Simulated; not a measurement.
# Tm2Cl4, PBE: a self-consistent calculation at fixed positions

Program: an electronic-structure code (development build), plane waves with its own PAW datasets. The cell is a known structure type with other elements put in, at an estimated volume. It was generated, and needn't be a real material.

## Input

Lengths are in Å, energies in eV and positions fractional. Keys for the starting density, mixing and convergence are left out.

```yaml
crystal:
  lattice:
    - [3.33700659, 3.33700659, 0.0]
    - [-3.33700659, 3.33700659, 0.0]
    - [0.0, 0.0, 6.67401319]
  atoms:
    - { symbol: Tm, position: [0.0, 0.0, 0.0], spin: 1.0 }
    - { symbol: Tm, position: [0.5, 0.5, 0.5], spin: 1.0 }
    - { symbol: Cl, position: [0.5, 0.0, 0.25] }
    - { symbol: Cl, position: [0.0, 0.5, 0.75] }
    - { symbol: Cl, position: [0.5, 0.0, 0.75] }
    - { symbol: Cl, position: [0.0, 0.5, 0.25] }
kpoints:
  mp_grid: { grid: [4, 4, 3], shift: [0.0, 0.0, 0.5] }
magnetization:
  spin_polarized: true
scf:
  occupations: { method: fermi_dirac }
hamiltonian:
  pseudopotentials: { kind: paw }
  xc: pbe
basis:
  ecutwfc: 420
```

## Result

- Free energy: -30154.5192 eV per cell, -5025.7532 eV per atom (its zero depends on the PAW datasets)
- Energy extrapolated to zero smearing: -30154.3230 eV per cell
- Valence electrons: 74
- k-points at the start of the run: 12
- Spin: collinear
- Total spin moment of the cell: about 2.0 μB

Electrons near each atom are the smooth valence density's integral over a sphere (radii in Å: Tm 1.40, Cl 1.28). The spheres may overlap, only waves up to 11 Å⁻¹ are summed, and the values aren't ionic charges. The spin moments are the program's own, from other spheres that don't overlap.

| Atom | Electrons | Spin moment, μB |
|---|---|---|
| Tm 1 | 20.86 | 1.01 |
| Tm 2 | 20.86 | 1.01 |
| Cl 3 | 6.29 | 0.00 |
| Cl 4 | 6.29 | 0.00 |
| Cl 5 | 6.29 | 0.00 |
| Cl 6 | 6.29 | 0.00 |

Long-wave Fourier components of the smooth valence density, as the integral over the cell of the density times exp(-iG·r), in electrons:

| h k l | d, Å | Re | Im |
|---|---|---|---|
| 0 1 1 | 3.853 | 35.7 | 0.00 |
| 0 1 -1 | 3.853 | 35.7 | 0.00 |
| 1 0 1 | 3.853 | 35.7 | 0.00 |
| 1 0 -1 | 3.853 | 35.7 | 0.00 |
| 0 0 2 | 3.337 | 17.3 | 0.00 |
| 1 1 0 | 3.337 | 17.3 | 0.00 |
| 1 -1 0 | 3.337 | 17.3 | 0.00 |
| 1 1 2 | 2.360 | 36.3 | 0.00 |
| 1 1 -2 | 2.360 | 36.3 | 0.00 |
| 1 -1 2 | 2.360 | 36.3 | 0.00 |
| 1 -1 -2 | 2.360 | 36.3 | 0.00 |
| 0 2 0 | 2.360 | 36.3 | 0.00 |
| 2 0 0 | 2.360 | 36.3 | 0.00 |
| 0 1 3 | 2.012 | 23.7 | 0.00 |

This state isn't known to be the ground state. An open f shell has many self-consistent states, and a run often ends in a higher one.
